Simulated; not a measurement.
# Bi4S4Br4, PBE: a self-consistent calculation at fixed positions

Program: an electronic-structure code (development build), plane waves with its own PAW datasets. The cell matches entry 1535795 of the Crystallography Open Database, at 1.042 times its volume per atom.

## Input

Lengths are in Å, energies in eV and positions fractional. Keys for the starting density, mixing and convergence are left out.

```yaml
crystal:
  lattice:
    - [8.130486, 0.0, 0.0]
    - [0.0, 9.83363, 0.0]
    - [0.0, 0.0, 4.065243]
  atoms:
    - { symbol: Bi, position: [0.138, 0.135, 0.25] }
    - { symbol: Bi, position: [0.862, 0.865, 0.75] }
    - { symbol: Bi, position: [0.638, 0.365, 0.25] }
    - { symbol: Bi, position: [0.362, 0.635, 0.75] }
    - { symbol: S, position: [0.8, 0.04, 0.25] }
    - { symbol: S, position: [0.2, 0.96, 0.75] }
    - { symbol: S, position: [0.3, 0.46, 0.25] }
    - { symbol: S, position: [0.7, 0.54, 0.75] }
    - { symbol: Br, position: [0.48, 0.82, 0.25] }
    - { symbol: Br, position: [0.52, 0.18, 0.75] }
    - { symbol: Br, position: [0.98, 0.68, 0.25] }
    - { symbol: Br, position: [0.02, 0.32, 0.75] }
kpoints:
  mp_grid: { grid: [3, 2, 5], shift: [0.5, 0.5, 0.5] }
magnetization:
  spin_polarized: false
scf:
  occupations: { method: fermi_dirac }
  lower_state_search: "off"
hamiltonian:
  pseudopotentials: { kind: paw }
  xc: pbe
basis:
  ecutwfc: 420
```

## Result

- Free energy: -64332.0911 eV per cell, -5361.0076 eV per atom (its zero depends on the PAW datasets)
- Energy extrapolated to zero smearing: -64332.0909 eV per cell
- Valence electrons: 112
- k-points at the start of the run: 6
- Spin: not polarised

Electrons near each atom are the smooth valence density's integral over a sphere (radii in Å: Bi 1.40, S 1.32, Br 1.40). The spheres may overlap, only waves up to 11 Å⁻¹ are summed, and the values aren't ionic charges.

| Atom | Electrons |
|---|---|
| Bi 1 | 12.61 |
| Bi 2 | 12.61 |
| Bi 3 | 12.61 |
| Bi 4 | 12.61 |
| S 5 | 5.22 |
| S 6 | 5.22 |
| S 7 | 5.22 |
| S 8 | 5.22 |
| Br 9 | 6.07 |
| Br 10 | 6.07 |
| Br 11 | 6.07 |
| Br 12 | 6.07 |

Long-wave Fourier components of the smooth valence density, as its integral over the cell times exp(-iG·r), in electrons:

| h k l | d, Å | Re | Im |
|---|---|---|---|
| 1 1 0 | 6.266 | 17.7 | 0.00 |
| 1 -1 0 | 6.266 | 17.7 | 0.00 |
| 0 2 0 | 4.917 | -2.96 | 0.00 |
| 1 2 0 | 4.207 | -22.1 | 0.00 |
| 1 -2 0 | 4.207 | 22.1 | 0.00 |
| 2 0 0 | 4.065 | -2.17 | 0.00 |
| 0 1 1 | 3.757 | -17.6 | 0.00 |
| 0 1 -1 | 3.757 | 17.6 | 0.00 |
| 2 1 0 | 3.757 | -29.8 | 0.00 |
| 2 -1 0 | 3.757 | 29.8 | 0.00 |
| 1 1 1 | 3.410 | -6.77 | 0.00 |
| 1 1 -1 | 3.410 | 6.77 | 0.00 |
| 1 -1 1 | 3.410 | -6.77 | 0.00 |
| 1 -1 -1 | 3.410 | 6.77 | 0.00 |

This state isn't known to be the ground state.
